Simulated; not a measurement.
# O2SeIr2, r2SCAN with spin-orbit coupling: a self-consistent calculation at fixed positions

Program: an electronic-structure code (development build), plane waves with its own PAW datasets. The cell is a known structure type with other elements put in, then strained and with its atoms displaced. It was generated, and needn't be a real material.

## Input

Lengths are in Å, energies in eV and positions fractional. Keys for the starting density, mixing and convergence are left out.

```yaml
crystal:
  lattice:
    - [3.504083, -0.049399, -0.035631]
    - [-1.794822, 3.042526, 0.065016]
    - [-0.062891, 0.096201, 6.069971]
  atoms:
    - { symbol: O, position: [0.333753, 0.657326, 0.618953] }
    - { symbol: O, position: [0.679057, 0.340549, 0.378571] }
    - { symbol: Se, position: [0.002364, 0.99591, 0.011941] }
    - { symbol: Ir, position: [0.325992, 0.636026, 0.293684], spin: 1, spin_axis: [-0.01036, 0.01585, 0.99982] }
    - { symbol: Ir, position: [0.651803, 0.342403, 0.703833], spin: 1, spin_axis: [-0.01036, 0.01585, 0.99982] }
kpoints:
  mp_grid: { grid: [6, 6, 3], shift: [0.5, 0.0, 0.0] }
magnetization:
  noncollinear: true
  spin_orbit: true
scf:
  occupations: { method: fermi_dirac, width: 0.1027 }
hamiltonian:
  pseudopotentials: { kind: paw_fr }
  xc: r2scan
basis:
  ecutwfc: 500
```

## Result

- Free energy: -30452.8593 eV per cell, -6090.5719 eV per atom (its zero depends on the PAW datasets)
- Energy extrapolated to zero smearing: -30452.7908 eV per cell
- Valence electrons: 62
- k-points at the start of the run: 108
- Spin: spinor wavefunctions, with every site's spin moment under 0.01 μB

Electrons near each atom are the smooth valence density's integral over a sphere (radii in Å: O 0.95, Se 1.40, Ir 1.40). The spheres may overlap, only waves up to 11 Å⁻¹ are summed, and the values aren't ionic charges.

| Atom | Electrons |
|---|---|
| O 1 | 5.79 |
| O 2 | 5.80 |
| Se 3 | 15.16 |
| Ir 4 | 16.26 |
| Ir 5 | 16.14 |

Long-wave Fourier components of the smooth valence density, as its integral over the cell times exp(-iG·r), in electrons:

| h k l | d, Å | Re | Im |
|---|---|---|---|
| 0 0 1 | 6.067 | -1.89 | -1.21 |
| 1 -1 0 | 3.066 | -0.75 | -0.28 |
| 0 0 2 | 3.033 | -5.63 | -1.90 |
| 0 1 0 | 3.016 | -5.86 | -0.58 |
| 1 0 0 | 2.993 | -3.51 | -0.75 |
| 1 -1 -1 | 2.774 | 3.59 | 0.02 |
| 0 1 1 | 2.735 | 25.4 | 0.75 |
| 1 -1 1 | 2.701 | 25.8 | -0.89 |
| 1 0 -1 | 2.686 | 24.9 | 1.76 |
| 1 0 1 | 2.682 | 5.74 | -2.07 |
| 0 1 -1 | 2.668 | 7.35 | 0.40 |
| 1 -1 -2 | 2.193 | 13.3 | 1.18 |
| 0 1 2 | 2.173 | 14.8 | -0.80 |
| 1 0 -2 | 2.132 | 13.5 | 0.83 |

This state isn't known to be the ground state.
